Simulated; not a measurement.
# Tl2Ni4O4, PBE: a self-consistent calculation at fixed positions

Program: an electronic-structure code (development build), plane waves with its own PAW datasets. The cell is a known structure type with other elements put in, then strained and with its atoms displaced. It was generated, and needn't be a real material.

## Input

Lengths are in Å, energies in eV and positions fractional. Keys for the starting density, mixing and convergence are left out.

```yaml
crystal:
  lattice:
    - [0.107913, 6.016361, -0.038433]
    - [5.293354, 0.098516, 0.097685]
    - [2.62139, 3.085901, -4.255401]
  atoms:
    - { symbol: Tl, position: [0.359869, 0.11507, 0.76969] }
    - { symbol: Tl, position: [0.658152, 0.914319, 0.197209] }
    - { symbol: Ni, position: [0.495368, 0.534553, 0.958922] }
    - { symbol: Ni, position: [0.021864, 0.535885, 0.980828] }
    - { symbol: O, position: [0.847645, 0.309723, 0.401076] }
    - { symbol: O, position: [0.28789, 0.292703, 0.379322] }
    - { symbol: O, position: [0.149654, 0.692126, 0.570818] }
    - { symbol: O, position: [0.740412, 0.703286, 0.588854] }
    - { symbol: Ni, position: [0.987781, 0.024417, 0.504674] }
    - { symbol: Ni, position: [0.996976, 0.500279, 0.502803] }
kpoints:
  mp_grid: { grid: [4, 4, 4], shift: [0.5, 0.0, 0.0] }
magnetization:
  spin_polarized: false
scf:
  occupations: { method: fermi_dirac, width: 0.0819 }
  lower_state_search: "off"
hamiltonian:
  pseudopotentials: { kind: paw }
  xc: pbe
basis:
  ecutwfc: 420
```

## Result

- Free energy: -48511.7810 eV per cell, -4851.1781 eV per atom (its zero depends on the PAW datasets)
- Energy extrapolated to zero smearing: -48511.6986 eV per cell
- Valence electrons: 122
- k-points at the start of the run: 32
- Spin: not polarised

Electrons near each atom are the smooth valence density's integral over a sphere (radii in Å: Tl 1.40, Ni 1.38, O 0.95). The spheres may overlap, only waves up to 11 Å⁻¹ are summed, and the values aren't ionic charges.

| Atom | Electrons |
|---|---|
| Tl 1 | 11.25 |
| Tl 2 | 11.22 |
| Ni 3 | 18.67 |
| Ni 4 | 17.99 |
| O 5 | 5.80 |
| O 6 | 5.69 |
| O 7 | 5.78 |
| O 8 | 5.85 |
| Ni 9 | 18.50 |
| Ni 10 | 19.03 |

Long-wave Fourier components of the smooth valence density, as its integral over the cell times exp(-iG·r), in electrons:

| h k l | d, Å | Re | Im |
|---|---|---|---|
| 1 0 1 | 4.954 | -24.5 | -5.11 |
| 1 0 0 | 4.889 | 24.6 | -0.33 |
| 0 1 0 | 4.577 | -22.1 | 3.09 |
| 0 1 1 | 4.426 | -22.1 | 3.13 |
| 0 0 1 | 4.282 | -13.3 | 5.38 |
| 1 1 1 | 4.046 | 2.69 | 5.69 |
| 1 -1 0 | 3.900 | -0.68 | 4.33 |
| 2 0 1 | 3.006 | 0.41 | 0.36 |
| 1 1 0 | 2.969 | -15.3 | 3.58 |
| 1 -1 1 | 2.938 | 14.0 | 3.77 |
| 1 1 2 | 2.913 | 15.4 | 6.03 |
| 1 -1 -1 | 2.832 | -13.3 | -0.70 |
| 0 2 1 | 2.644 | 27.4 | -1.20 |
| 1 0 2 | 2.593 | 40.9 | -3.53 |

This state isn't known to be the ground state.
